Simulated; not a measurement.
# La2S4KRb, PBE: a self-consistent calculation at fixed positions

Program: an electronic-structure code (development build), plane waves with its own PAW datasets. The cell is a crystal's, with a point defect. It was generated, and needn't be a real material.

## Input

Lengths are in Å, energies in eV and positions fractional. Keys for the starting density, mixing and convergence are left out.

```yaml
crystal:
  lattice:
    - [6.347681, 3.600521, -0.015153]
    - [-2.119962, 3.607568, 0.003813]
    - [-2.1348, 1.20179, 7.484923]
  atoms:
    - { symbol: La, position: [0.252914, 0.246388, 0.499583] }
    - { symbol: La, position: [0.753011, 0.746072, 0.507143] }
    - { symbol: S, position: [0.114458, 0.65776, 0.694485] }
    - { symbol: S, position: [0.624067, 0.140013, 0.710696] }
    - { symbol: S, position: [0.383848, 0.854099, 0.300185] }
    - { symbol: S, position: [0.876485, 0.356709, 0.295896] }
    - { symbol: K, position: [0.99671, 0.997664, 0.99163] }
    - { symbol: Rb, position: [0.499939, 0.500318, 0.004044] }
kpoints:
  mp_grid: { grid: [3, 5, 3], shift: [0.0, 0.0, 0.0] }
magnetization:
  spin_polarized: false
scf:
  occupations: { method: fermi_dirac }
  lower_state_search: "off"
hamiltonian:
  pseudopotentials: { kind: paw }
  xc: pbe
basis:
  ecutwfc: 420
```

## Result

- Free energy: -20928.6659 eV per cell, -2616.0832 eV per atom (its zero depends on the PAW datasets)
- Energy extrapolated to zero smearing: -20928.6659 eV per cell
- Valence electrons: 64
- k-points at the start of the run: 23
- Spin: not polarised

Electrons near each atom are the smooth valence density's integral over a sphere (radii in Å: La 1.40, S 1.32, K 1.40, Rb 1.40). The spheres may overlap, only waves up to 11 Å⁻¹ are summed, and the values aren't ionic charges.

| Atom | Electrons |
|---|---|
| La 1 | 8.21 |
| La 2 | 8.22 |
| S 3 | 5.41 |
| S 4 | 5.39 |
| S 5 | 5.40 |
| S 6 | 5.37 |
| K 7 | 7.84 |
| Rb 8 | 7.49 |

Long-wave Fourier components of the smooth valence density, as its integral over the cell times exp(-iG·r), in electrons:

| h k l | d, Å | Re | Im |
|---|---|---|---|
| 0 0 1 | 7.480 | -8.86 | 0.58 |
| 1 0 0 | 7.197 | 0.30 | 0.61 |
| 1 0 -1 | 5.674 | 0.58 | -0.30 |
| 1 0 1 | 4.807 | -0.25 | 1.13 |
| 0 1 1 | 4.031 | 0.26 | 0.57 |
| 0 1 0 | 4.027 | 0.92 | 0.42 |
| 0 0 2 | 3.740 | 10.0 | -0.04 |
| 1 -1 -1 | 3.608 | 2.40 | 0.13 |
| 2 0 0 | 3.599 | 1.54 | 0.65 |
| 1 0 -2 | 3.568 | 0.67 | -0.64 |
| 1 1 0 | 3.560 | 2.07 | 0.13 |
| 2 0 -1 | 3.474 | 7.47 | -0.17 |
| 1 -1 0 | 3.470 | 7.32 | -0.58 |
| 1 1 1 | 3.432 | 7.32 | 0.39 |

This state isn't known to be the ground state.
